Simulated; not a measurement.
# Ag12B4O12, r2SCAN: a self-consistent calculation at fixed positions

Program: an electronic-structure code (development build), plane waves with its own PAW datasets. The cell is disordered. It was generated, and needn't be a real material.

## Input

Lengths are in Å, energies in eV and positions fractional. Keys for the starting density, mixing and convergence are left out.

```yaml
crystal:
  lattice:
    - [7.698222, -1.015617, -0.02773]
    - [0.240435, 7.355136, 0.707679]
    - [0.369648, -0.451875, 7.539369]
  atoms:
    - { symbol: Ag, position: [0.622383, 0.251114, 0.462057] }
    - { symbol: Ag, position: [0.886927, 0.607444, 0.752426] }
    - { symbol: Ag, position: [0.666529, 0.657422, 0.439956] }
    - { symbol: Ag, position: [0.195767, 0.74409, 0.192067] }
    - { symbol: Ag, position: [0.191847, 0.201853, 0.198939] }
    - { symbol: Ag, position: [0.025617, 0.06, 0.874439] }
    - { symbol: Ag, position: [0.978556, 0.446744, 0.405485] }
    - { symbol: Ag, position: [0.411512, 0.142686, 0.871858] }
    - { symbol: Ag, position: [0.442867, 0.65803, 0.897734] }
    - { symbol: Ag, position: [0.691753, 0.944141, 0.710662] }
    - { symbol: Ag, position: [0.018059, 0.914968, 0.494277] }
    - { symbol: Ag, position: [0.731135, 0.230843, 0.072002] }
    - { symbol: B, position: [0.756583, 0.984036, 0.315943] }
    - { symbol: B, position: [0.365194, 0.476869, 0.411339] }
    - { symbol: B, position: [0.332282, 0.055361, 0.464042] }
    - { symbol: B, position: [0.484966, 0.892949, 0.298765] }
    - { symbol: O, position: [0.127628, 0.2899, 0.636469] }
    - { symbol: O, position: [0.463791, 0.383481, 0.08571] }
    - { symbol: O, position: [0.00075, 0.420739, 0.985809] }
    - { symbol: O, position: [0.228804, 0.392148, 0.897286] }
    - { symbol: O, position: [0.916424, 0.856055, 0.129116] }
    - { symbol: O, position: [0.596827, 0.455677, 0.709163] }
    - { symbol: O, position: [0.571712, 0.930481, 0.040516] }
    - { symbol: O, position: [0.352449, 0.841615, 0.64399] }
    - { symbol: O, position: [0.884107, 0.281531, 0.694776] }
    - { symbol: O, position: [0.355961, 0.398874, 0.673143] }
    - { symbol: O, position: [0.735618, 0.762622, 0.985844] }
    - { symbol: O, position: [0.745281, 0.554407, 0.141218] }
kpoints:
  mp_grid: { grid: [3, 3, 3], shift: [0.5, 0.5, 0.0] }
magnetization:
  spin_polarized: false
scf:
  occupations: { method: fermi_dirac }
  lower_state_search: "off"
hamiltonian:
  pseudopotentials: { kind: paw }
  xc: r2scan
basis:
  ecutwfc: 500
```

## Result

- Free energy: -98639.1751 eV per cell, -3522.8277 eV per atom (its zero depends on the PAW datasets)
- Energy extrapolated to zero smearing: -98638.9893 eV per cell
- Valence electrons: 312
- k-points at the start of the run: 14
- Spin: not polarised

Electrons near each atom are the smooth valence density's integral over a sphere (radii in Å: Ag 1.40, B 1.15, O 0.95). The spheres may overlap, only waves up to 11 Å⁻¹ are summed, and the values aren't ionic charges.

| Atom | Electrons |
|---|---|
| Ag 1 | 17.88 |
| Ag 2 | 17.82 |
| Ag 3 | 17.91 |
| Ag 4 | 17.80 |
| Ag 5 | 17.82 |
| Ag 6 | 17.82 |
| Ag 7 | 17.82 |
| Ag 8 | 17.84 |
| Ag 9 | 17.79 |
| Ag 10 | 17.87 |
| Ag 11 | 17.87 |
| Ag 12 | 17.82 |
| B 13 | 2.13 |
| B 14 | 1.93 |
| B 15 | 2.10 |
| B 16 | 2.16 |
| O 17 | 5.30 |
| O 18 | 5.34 |
| O 19 | 5.31 |
| O 20 | 5.28 |
| O 21 | 5.33 |
| O 22 | 5.37 |
| O 23 | 5.40 |
| O 24 | 5.35 |
| O 25 | 5.34 |
| O 26 | 5.33 |
| O 27 | 5.28 |
| O 28 | 5.27 |

Long-wave Fourier components of the smooth valence density, as its integral over the cell times exp(-iG·r), in electrons:

| h k l | d, Å | Re | Im |
|---|---|---|---|
| 1 0 0 | 7.715 | 7.71 | 23.9 |
| 0 0 1 | 7.544 | 10.9 | 18.0 |
| 0 1 0 | 7.351 | 0.81 | -11.1 |
| 1 -1 0 | 5.611 | 14.0 | -9.13 |
| 1 0 1 | 5.554 | -28.3 | -34.4 |
| 0 1 1 | 5.382 | 7.87 | -0.48 |
| 1 0 -1 | 5.247 | -0.88 | -7.43 |
| 0 1 -1 | 5.155 | 13.3 | -19.2 |
| 1 1 0 | 5.073 | -6.66 | -6.81 |
| 1 -1 1 | 4.520 | -13.3 | 33.7 |
| 1 -1 -1 | 4.484 | 15.7 | 0.58 |
| 1 1 1 | 4.347 | 1.29 | -16.0 |
| 1 1 -1 | 4.085 | 7.44 | 15.8 |
| 2 0 0 | 3.857 | 6.78 | -17.6 |

This state isn't known to be the ground state.
